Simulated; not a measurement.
# Pd2Ti2O6, r2SCAN: a self-consistent calculation at fixed positions

Program: an electronic-structure code (development build), plane waves with its own PAW datasets. The cell is a known structure type with other elements put in, then strained and with its atoms displaced. It was generated, and needn't be a real material.

## Input

Lengths are in Å, energies in eV and positions fractional. Keys for the starting density, mixing and convergence are left out.

```yaml
crystal:
  lattice:
    - [2.341445, -1.682824, -4.193491]
    - [-0.023658, 2.877502, -4.180996]
    - [3.147896, 1.665634, 4.212705]
  atoms:
    - { symbol: Pd, position: [0.362729, 0.348757, 0.058692], spin: 1.0 }
    - { symbol: Pd, position: [0.645102, 0.644533, 0.94799], spin: -1.0 }
    - { symbol: Ti, position: [0.143446, 0.141871, 0.426206], spin: -1.0 }
    - { symbol: Ti, position: [0.863413, 0.863101, 0.587237], spin: 1.0 }
    - { symbol: O, position: [0.559546, 0.93878, 0.736574] }
    - { symbol: O, position: [0.247592, 0.552724, 0.742755] }
    - { symbol: O, position: [0.941702, 0.248654, 0.745282] }
    - { symbol: O, position: [0.435603, 0.056925, 0.245795] }
    - { symbol: O, position: [0.752149, 0.445763, 0.259066] }
    - { symbol: O, position: [0.053525, 0.749924, 0.262172] }
kpoints:
  mp_grid: { grid: [4, 4, 4], shift: [0.5, 0.5, 0.0] }
magnetization:
  spin_polarized: true
scf:
  occupations: { method: cold, width: 0.187 }
hamiltonian:
  pseudopotentials: { kind: paw }
  xc: r2scan
basis:
  ecutwfc: 500
```

## Result

- Free energy: -22394.6607 eV per cell, -2239.4661 eV per atom (its zero depends on the PAW datasets)
- Energy extrapolated to zero smearing: -22394.6607 eV per cell
- Valence electrons: 96
- k-points at the start of the run: 32
- Spin: collinear
- Total spin moment of the cell: about 0.0 μB

Electrons near each atom are the smooth valence density's integral over a sphere (radii in Å: Pd 1.40, Ti 1.40, O 0.95). The spheres may overlap, only waves up to 11 Å⁻¹ are summed, and the values aren't ionic charges. The spin moments are the program's own, from other spheres that don't overlap.

| Atom | Electrons | Spin moment, μB |
|---|---|---|
| Pd 1 | 17.70 | 0.96 |
| Pd 2 | 17.68 | -0.97 |
| Ti 3 | 11.54 | -0.05 |
| Ti 4 | 11.70 | 0.04 |
| O 5 | 5.78 | 0.00 |
| O 6 | 5.80 | -0.01 |
| O 7 | 5.78 | -0.01 |
| O 8 | 5.77 | 0.01 |
| O 9 | 5.79 | 0.00 |
| O 10 | 5.75 | 0.02 |

Long-wave Fourier components of the smooth valence density, as its integral over the cell times exp(-iG·r), in electrons:

| h k l | d, Å | Re | Im |
|---|---|---|---|
| 0 0 1 | 4.653 | 9.85 | 0.10 |
| 0 1 0 | 4.221 | -5.64 | -0.44 |
| 1 0 0 | 4.218 | -6.24 | 0.20 |
| 1 1 -1 | 4.194 | -4.24 | -0.55 |
| 1 0 -1 | 3.762 | -14.8 | -0.14 |
| 0 1 -1 | 3.736 | -13.7 | -0.80 |
| 1 1 0 | 3.699 | -12.8 | -0.06 |
| 0 1 1 | 2.742 | -27.6 | 0.33 |
| 1 1 -2 | 2.742 | -26.9 | -2.14 |
| 1 0 1 | 2.730 | -28.6 | 1.40 |
| 1 -1 0 | 2.568 | 21.4 | -1.01 |
| 2 1 -1 | 2.544 | 19.9 | -0.72 |
| 1 2 -1 | 2.538 | 21.4 | 0.46 |
| 1 0 -2 | 2.374 | -3.40 | -1.30 |

This state isn't known to be the ground state.
